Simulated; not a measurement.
# ZnF6Cs2Na, a composed functional: a self-consistent calculation at fixed positions

Program: an electronic-structure code (development build), plane waves with its own PAW datasets. The cell is a known structure type with other elements put in, at an estimated volume. It was generated, and needn't be a real material.

## Input

Lengths are in Å, energies in eV and positions fractional. Keys for the starting density, mixing and convergence are left out.

```yaml
crystal:
  lattice:
    - [0.0, 4.258692, 4.258692]
    - [4.258692, 0.0, 4.258692]
    - [4.258692, 4.258692, 0.0]
  atoms:
    - { symbol: Zn, position: [0.0, 0.0, 0.0] }
    - { symbol: F, position: [0.7716, 0.2284, 0.2284] }
    - { symbol: F, position: [0.2284, 0.7716, 0.2284] }
    - { symbol: F, position: [0.2284, 0.7716, 0.7716] }
    - { symbol: F, position: [0.7716, 0.2284, 0.7716] }
    - { symbol: F, position: [0.2284, 0.2284, 0.7716] }
    - { symbol: F, position: [0.7716, 0.7716, 0.2284] }
    - { symbol: Cs, position: [0.25, 0.25, 0.25] }
    - { symbol: Cs, position: [0.75, 0.75, 0.75] }
    - { symbol: Na, position: [0.5, 0.5, 0.5] }
kpoints:
  mp_grid: { grid: [2, 2, 2], shift: [0, 0, 0] }
magnetization:
  spin_polarized: false
scf:
  occupations: { method: fermi_dirac }
hamiltonian:
  pseudopotentials: { kind: paw }
  xc:
    exchange: pbe
    correlation: pbe
    exx: { coeff: 0.487, omega: 0.323 }
basis:
  ecutwfc: 420
```

## Result

The hybrid ran on the mesh above. Its free energy and density were then corrected to a 4×4×4 mesh, by adding the change that a PBE run showed between the two meshes.

- Free energy: -21019.5417 eV per cell, -2101.9542 eV per atom (its zero depends on the PAW datasets)
- Valence electrons: 81
- k-points at the start of the run: 3
- Spin: not polarised

Electrons near each atom are the smooth valence density's integral over a sphere (radii in Å: Zn 1.40, F 0.96, Cs 1.40, Na 1.40). The spheres may overlap, only waves up to 11 Å⁻¹ are summed, and the values aren't ionic charges.

| Atom | Electrons |
|---|---|
| Zn 1 | 12.10 |
| F 2 | 6.74 |
| F 3 | 6.74 |
| F 4 | 6.74 |
| F 5 | 6.74 |
| F 6 | 6.74 |
| F 7 | 6.74 |
| Cs 8 | 6.75 |
| Cs 9 | 6.75 |
| Na 10 | 8.36 |

Long-wave Fourier components of the smooth valence density, as its integral over the cell times exp(-iG·r), in electrons:

| h k l | d, Å | Re | Im |
|---|---|---|---|
| 0 0 1 | 4.918 | 7.60 | 0.00 |
| 0 1 0 | 4.918 | 7.60 | 0.00 |
| 1 0 0 | 4.918 | 7.60 | 0.00 |
| 1 1 1 | 4.918 | 7.60 | 0.00 |
| 0 1 1 | 4.259 | 20.0 | 0.00 |
| 1 0 1 | 4.259 | 20.0 | 0.00 |
| 1 1 0 | 4.259 | 20.0 | 0.00 |
| 0 1 -1 | 3.011 | 10.7 | 0.00 |
| 1 0 -1 | 3.011 | 10.7 | 0.00 |
| 1 1 2 | 3.011 | 10.7 | 0.00 |
| 1 2 1 | 3.011 | 10.7 | 0.00 |
| 1 -1 0 | 3.011 | 10.7 | 0.00 |
| 2 1 1 | 3.011 | 10.7 | 0.00 |
| 0 1 2 | 2.568 | 0.15 | 0.00 |

This state isn't known to be the ground state.
